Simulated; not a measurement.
# S2HoSi2, r2SCAN: a self-consistent calculation at fixed positions

Program: an electronic-structure code (development build), plane waves with its own PAW datasets. The cell is a known structure type with other elements put in, then strained and with its atoms displaced. It was generated, and needn't be a real material.

## Input

Lengths are in Å, energies in eV and positions fractional. Keys for the starting density, mixing and convergence are left out.

```yaml
crystal:
  lattice:
    - [0.047439, 4.323106, 0.024717]
    - [4.350762, 0.047439, -0.019307]
    - [2.22228, 2.155598, -5.162217]
  atoms:
    - { symbol: S, position: [0.788887, 0.248375, 0.48658] }
    - { symbol: S, position: [0.208085, 0.667061, 0.505482] }
    - { symbol: Ho, position: [0.986267, 0.925918, 0.049059] }
    - { symbol: Si, position: [0.400652, 0.325252, 0.267484] }
    - { symbol: Si, position: [0.673006, 0.61167, 0.748155] }
kpoints:
  mp_grid: { grid: [5, 5, 4], shift: [0.5, 0.0, 0.5] }
magnetization:
  spin_polarized: false
scf:
  occupations: { method: fermi_dirac, width: 0.1311 }
  lower_state_search: standard
hamiltonian:
  pseudopotentials: { kind: paw }
  xc: r2scan
basis:
  ecutwfc: 500
```

## Result

- Free energy: -14417.9471 eV per cell, -2883.5894 eV per atom (its zero depends on the PAW datasets)
- Energy extrapolated to zero smearing: -14417.6364 eV per cell
- Valence electrons: 41
- k-points at the start of the run: 50
- Spin: not polarised

Electrons near each atom are the smooth valence density's integral over a sphere (radii in Å: S 1.32, Ho 1.40, Si 1.40). The spheres may overlap, only waves up to 11 Å⁻¹ are summed, and the values aren't ionic charges.

| Atom | Electrons |
|---|---|
| S 1 | 5.45 |
| S 2 | 5.52 |
| Ho 3 | 18.83 |
| Si 4 | 3.30 |
| Si 5 | 3.29 |

Long-wave Fourier components of the smooth valence density, as its integral over the cell times exp(-iG·r), in electrons:

| h k l | d, Å | Re | Im |
|---|---|---|---|
| 0 0 1 | 5.165 | 7.41 | -5.57 |
| 0 1 1 | 4.022 | 14.3 | 2.46 |
| 1 0 0 | 4.004 | 15.2 | 2.00 |
| 0 1 0 | 3.996 | 9.97 | 6.21 |
| 1 0 1 | 3.971 | 11.4 | -2.80 |
| 1 1 1 | 3.100 | 10.9 | 1.68 |
| 1 -1 0 | 3.033 | 9.39 | -4.60 |
| 0 1 2 | 2.712 | 12.9 | -1.97 |
| 1 0 -1 | 2.708 | 11.3 | 4.78 |
| 0 1 -1 | 2.688 | 11.3 | 9.39 |
| 1 0 2 | 2.678 | 12.2 | -6.54 |
| 1 1 0 | 2.660 | 13.9 | 7.57 |
| 1 1 2 | 2.656 | 16.1 | 0.41 |
| 1 -1 -1 | 2.632 | 16.3 | -2.02 |

This state isn't known to be the ground state.
